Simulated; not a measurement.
# Rb2InNaF6, a composed functional: a self-consistent calculation at fixed positions

Program: an electronic-structure code (development build), plane waves with its own PAW datasets. The cell is a known structure type with other elements put in, then strained and with its atoms displaced. It was generated, and needn't be a real material.

## Input

Lengths are in Å, energies in eV and positions fractional. Keys for the starting density, mixing and convergence are left out.

```yaml
crystal:
  lattice:
    - [0.040972, 4.577191, 4.39227]
    - [4.533651, -0.026066, 4.459308]
    - [4.600254, 4.710832, -0.092669]
  atoms:
    - { symbol: Rb, position: [0.203984, 0.289372, 0.261745] }
    - { symbol: Rb, position: [0.726374, 0.742134, 0.810224] }
    - { symbol: In, position: [0.998121, 0.947479, 0.062849] }
    - { symbol: Na, position: [0.456731, 0.464106, 0.532461] }
    - { symbol: F, position: [0.764836, 0.254979, 0.222693] }
    - { symbol: F, position: [0.216006, 0.742098, 0.250274] }
    - { symbol: F, position: [0.251683, 0.780668, 0.752994] }
    - { symbol: F, position: [0.774826, 0.264771, 0.756269] }
    - { symbol: F, position: [0.180355, 0.233591, 0.762366] }
    - { symbol: F, position: [0.772258, 0.775556, 0.222522] }
kpoints:
  mp_grid: { grid: [2, 2, 2], shift: [0, 0, 0] }
magnetization:
  spin_polarized: false
scf:
  occupations: { method: methfessel_paxton, width: 0.1013 }
hamiltonian:
  pseudopotentials: { kind: paw }
  xc:
    exchange: hjs_pbesol
    correlation: pbesol
    exx: { coeff: 0.205, omega: 0.282 }
basis:
  ecutwfc: 420
```

## Result

The hybrid ran on the mesh above. Its free energy and density were then corrected to a 4×4×4 mesh, by adding the change that a PBEsol run showed between the two meshes.

- Free energy: -18306.1037 eV per cell, -1830.6104 eV per atom (its zero depends on the PAW datasets)
- Valence electrons: 82
- k-points at the start of the run: 8
- Spin: not polarised

Electrons near each atom are the smooth valence density's integral over a sphere (radii in Å: Rb 1.40, In 1.40, Na 1.40, F 0.96). The spheres may overlap, only waves up to 11 Å⁻¹ are summed, and the values aren't ionic charges.

| Atom | Electrons |
|---|---|
| Rb 1 | 7.44 |
| Rb 2 | 7.44 |
| In 3 | 12.06 |
| Na 4 | 8.23 |
| F 5 | 6.71 |
| F 6 | 6.79 |
| F 7 | 6.69 |
| F 8 | 6.67 |
| F 9 | 6.70 |
| F 10 | 6.82 |

Long-wave Fourier components of the smooth valence density, as its integral over the cell times exp(-iG·r), in electrons:

| h k l | d, Å | Re | Im |
|---|---|---|---|
| 0 0 1 | 5.373 | 7.01 | -2.40 |
| 0 1 0 | 5.271 | 1.95 | 1.41 |
| 1 1 1 | 5.229 | 11.0 | -2.15 |
| 1 0 0 | 5.170 | 10.3 | -1.12 |
| 1 0 1 | 4.654 | 17.3 | -0.30 |
| 0 1 1 | 4.545 | 18.6 | 3.62 |
| 1 1 0 | 4.470 | 17.3 | 1.88 |
| 1 1 2 | 3.290 | 11.4 | -2.88 |
| 0 1 -1 | 3.282 | 9.63 | 8.01 |
| 1 -1 0 | 3.215 | 11.0 | 1.36 |
| 1 0 -1 | 3.195 | 11.0 | 11.1 |
| 1 2 1 | 3.179 | 11.7 | 4.10 |
| 2 1 1 | 3.169 | 14.3 | -0.41 |
| 1 0 2 | 2.837 | -5.32 | -3.42 |

This state isn't known to be the ground state.
